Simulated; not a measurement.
# O8Al4Ca2, a composed functional: a self-consistent calculation at fixed positions

Program: an electronic-structure code (development build), plane waves with its own PAW datasets. The cell matches entry 1528679 of the Crystallography Open Database, at 1.037 times its volume per atom.

## Input

Lengths are in Å, energies in eV and positions fractional. Keys for the starting density, mixing and convergence are left out.

```yaml
crystal:
  lattice:
    - [5.62410164, 0.0, 0.0]
    - [0.0, 3.8088206, 0.0]
    - [-1.40687571, 0.0, 7.00256329]
  atoms:
    - { symbol: O, position: [0.6377, 0.25, 0.0746] }
    - { symbol: O, position: [0.3623, 0.75, 0.9254] }
    - { symbol: O, position: [0.1361, 0.25, 0.0713] }
    - { symbol: O, position: [0.8639, 0.75, 0.9287] }
    - { symbol: Al, position: [0.3434, 0.25, 0.8882] }
    - { symbol: Al, position: [0.6566, 0.75, 0.1118] }
    - { symbol: Ca, position: [0.7309, 0.25, 0.4273] }
    - { symbol: Ca, position: [0.2691, 0.75, 0.5727] }
    - { symbol: O, position: [0.5472, 0.25, 0.6968] }
    - { symbol: O, position: [0.4528, 0.75, 0.3032] }
    - { symbol: O, position: [0.0612, 0.25, 0.6934] }
    - { symbol: O, position: [0.9388, 0.75, 0.3066] }
    - { symbol: Al, position: [0.8454, 0.25, 0.871] }
    - { symbol: Al, position: [0.1546, 0.75, 0.129] }
kpoints:
  mp_grid: { grid: [3, 5, 3], shift: [0.5, 0.5, 0.5] }
magnetization:
  spin_polarized: false
scf:
  occupations: { method: fermi_dirac }
  lower_state_search: "off"
hamiltonian:
  pseudopotentials: { kind: paw }
  xc: { exchange: { rpbe: 0.74, b88: 0.26 }, correlation: lyp }
basis:
  ecutwfc: 420
```

## Result

- Free energy: -10390.4533 eV per cell, -742.1752 eV per atom (its zero depends on the PAW datasets)
- Energy extrapolated to zero smearing: -10390.4533 eV per cell
- Valence electrons: 80
- k-points at the start of the run: 15
- Spin: not polarised

Electrons near each atom are the smooth valence density's integral over a sphere (radii in Å: O 0.95, Al 1.40, Ca 1.40). The spheres may overlap, only waves up to 11 Å⁻¹ are summed, and the values aren't ionic charges.

| Atom | Electrons |
|---|---|
| O 1 | 5.92 |
| O 2 | 5.92 |
| O 3 | 5.91 |
| O 4 | 5.91 |
| Al 5 | 3.85 |
| Al 6 | 3.85 |
| Ca 7 | 8.57 |
| Ca 8 | 8.57 |
| O 9 | 5.80 |
| O 10 | 5.80 |
| O 11 | 5.81 |
| O 12 | 5.81 |
| Al 13 | 3.53 |
| Al 14 | 3.53 |

Long-wave Fourier components of the smooth valence density, as the integral over the cell of the density times exp(-iG·r), in electrons:

| h k l | d, Å | Re | Im |
|---|---|---|---|
| 0 0 1 | 7.003 | 3.54 | 0.00 |
| 1 0 0 | 5.514 | -2.12 | 0.00 |
| 1 0 -1 | 4.818 | -5.91 | 0.00 |
| 1 0 1 | 3.969 | 8.36 | 0.00 |
| 0 0 2 | 3.501 | 4.50 | 0.00 |
| 0 1 1 | 3.346 | 6.19 | 0.00 |
| 0 1 -1 | 3.346 | -6.19 | 0.00 |
| 1 0 -2 | 3.261 | 9.63 | 0.00 |
| 1 1 0 | 3.134 | 10.9 | 0.00 |
| 1 -1 0 | 3.134 | -10.9 | 0.00 |
| 1 1 -1 | 2.988 | -10.3 | 0.00 |
| 1 -1 -1 | 2.988 | 10.3 | 0.00 |
| 2 0 -1 | 2.757 | 1.06 | 0.00 |
| 2 0 0 | 2.757 | 0.31 | 0.00 |

This state isn't known to be the ground state.
